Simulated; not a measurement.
# NaBiK2Cl6, r2SCAN: a self-consistent calculation at fixed positions

Program: an electronic-structure code (development build), plane waves with its own PAW datasets. The cell is a known structure type with other elements put in, at an estimated volume, with no exact symmetry. It was generated, and needn't be a real material.

## Input

Lengths are in Å, energies in eV and positions fractional. Keys for the starting density, mixing and convergence are left out.

```yaml
crystal:
  lattice:
    - [0.0024667, 5.1891251, 5.25280194]
    - [5.25101771, -0.17226458, 5.42753222]
    - [5.14922464, 5.26206231, -0.07047051]
  atoms:
    - { symbol: Na, position: [0.98216, 0.019784, 0.014625] }
    - { symbol: Bi, position: [0.523369, 0.490427, 0.48911] }
    - { symbol: K, position: [0.248269, 0.239758, 0.253819] }
    - { symbol: K, position: [0.745274, 0.76967, 0.742389] }
    - { symbol: Cl, position: [0.746762, 0.23359, 0.273083] }
    - { symbol: Cl, position: [0.237903, 0.751155, 0.267184] }
    - { symbol: Cl, position: [0.254082, 0.736663, 0.771392] }
    - { symbol: Cl, position: [0.780388, 0.237935, 0.73325] }
    - { symbol: Cl, position: [0.244969, 0.250139, 0.743987] }
    - { symbol: Cl, position: [0.743459, 0.774571, 0.222789] }
kpoints:
  mp_grid: { grid: [3, 3, 3], shift: [0.5, 0.0, 0.5] }
magnetization:
  spin_polarized: false
scf:
  occupations: { method: fermi_dirac }
  lower_state_search: "off"
hamiltonian:
  pseudopotentials: { kind: paw }
  xc: r2scan
basis:
  ecutwfc: 500
```

## Result

- Free energy: -23503.0344 eV per cell, -2350.3034 eV per atom (its zero depends on the PAW datasets)
- Energy extrapolated to zero smearing: -23503.0344 eV per cell
- Valence electrons: 84
- k-points at the start of the run: 14
- Spin: not polarised

Electrons near each atom are the smooth valence density's integral over a sphere (radii in Å: Na 1.40, Bi 1.40, K 1.40, Cl 1.28). The spheres may overlap, only waves up to 11 Å⁻¹ are summed, and the values aren't ionic charges.

| Atom | Electrons |
|---|---|
| Na 1 | 8.43 |
| Bi 2 | 12.59 |
| K 3 | 7.76 |
| K 4 | 7.76 |
| Cl 5 | 6.30 |
| Cl 6 | 6.23 |
| Cl 7 | 6.22 |
| Cl 8 | 6.24 |
| Cl 9 | 6.22 |
| Cl 10 | 6.23 |

Long-wave Fourier components of the smooth valence density, as its integral over the cell times exp(-iG·r), in electrons:

| h k l | d, Å | Re | Im |
|---|---|---|---|
| 0 1 0 | 6.284 | -1.33 | -1.73 |
| 0 0 1 | 6.123 | -5.28 | -1.38 |
| 1 1 1 | 6.021 | -4.68 | -0.56 |
| 1 0 0 | 6.018 | -2.92 | 2.44 |
| 1 1 0 | 5.370 | 16.8 | 0.29 |
| 1 0 1 | 5.307 | 16.5 | -0.55 |
| 0 1 1 | 5.197 | 16.3 | 1.23 |
| 0 1 -1 | 3.864 | 19.4 | 2.72 |
| 1 2 1 | 3.771 | 19.0 | -1.76 |
| 1 -1 0 | 3.748 | 18.9 | 3.10 |
| 1 0 -1 | 3.700 | 18.7 | -1.56 |
| 2 1 1 | 3.692 | 19.2 | -1.86 |
| 1 1 2 | 3.680 | 19.1 | 2.66 |
| 1 2 0 | 3.290 | -4.93 | -0.47 |

This state isn't known to be the ground state.
